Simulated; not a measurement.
# As2, PBE: a self-consistent calculation at fixed positions

Program: an electronic-structure code (development build), plane waves with its own PAW datasets. The system is an isolated atom, molecule or cluster in a periodic box.

## Input

Lengths are in Å, energies in eV and positions fractional. Keys for the starting density, mixing and convergence are left out.

```yaml
crystal:
  lattice:
    - [12.183332, 0.0, 0.0]
    - [0.0, 10.509161, 0.0]
    - [0.0, 0.0, 9.267809]
  atoms:
    - { symbol: As, position: [0.765944, 0.800216, 0.717826] }
    - { symbol: As, position: [0.541075, 0.630423, 0.774451] }
kpoints:
  mp_grid: { grid: [1, 1, 1], shift: [0.0, 0.0, 0.0] }
magnetization:
  spin_polarized: false
scf:
  occupations: { method: cold, width: 0.0113 }
  lower_state_search: "off"
hamiltonian:
  pseudopotentials: { kind: paw }
  xc: pbe
basis:
  ecutwfc: 420
```

## Result

- Free energy: -9705.9870 eV per cell, -4852.9935 eV per atom (its zero depends on the PAW datasets)
- Energy extrapolated to zero smearing: -9705.9870 eV per cell
- Valence electrons: 30
- k-points at the start of the run: 1
- Spin: not polarised

Electrons near each atom are the smooth valence density's integral over a sphere (radii in Å: As 1.40). The spheres may overlap, only waves up to 11 Å⁻¹ are summed, and the values aren't ionic charges.

| Atom | Electrons |
|---|---|
| As 1 | 13.39 |
| As 2 | 13.39 |

Long-wave Fourier components of the smooth valence density, as its integral over the cell times exp(-iG·r), in electrons:

| h k l | d, Å | Re | Im |
|---|---|---|---|
| 1 0 0 | 12.183 | -12.6 | 18.2 |
| 0 1 0 | 10.509 | -5.36 | 24.2 |
| 0 0 1 | 9.268 | -0.68 | 27.9 |
| 1 1 0 | 7.958 | -6.28 | -6.79 |
| 1 -1 0 | 7.958 | 25.4 | 10.4 |
| 1 0 1 | 7.376 | -19.2 | -14.0 |
| 1 0 -1 | 7.376 | 14.7 | 9.65 |
| 0 1 1 | 6.951 | -24.8 | -6.14 |
| 0 1 -1 | 6.951 | 20.3 | 3.99 |
| 2 0 0 | 6.092 | -1.53 | -4.08 |
| 1 1 1 | 6.037 | 9.77 | -8.61 |
| 1 1 -1 | 6.037 | -3.03 | 2.94 |
| 1 -1 1 | 6.037 | -10.6 | 24.3 |
| 1 -1 -1 | 6.037 | 8.86 | -23.3 |

This state isn't known to be the ground state.
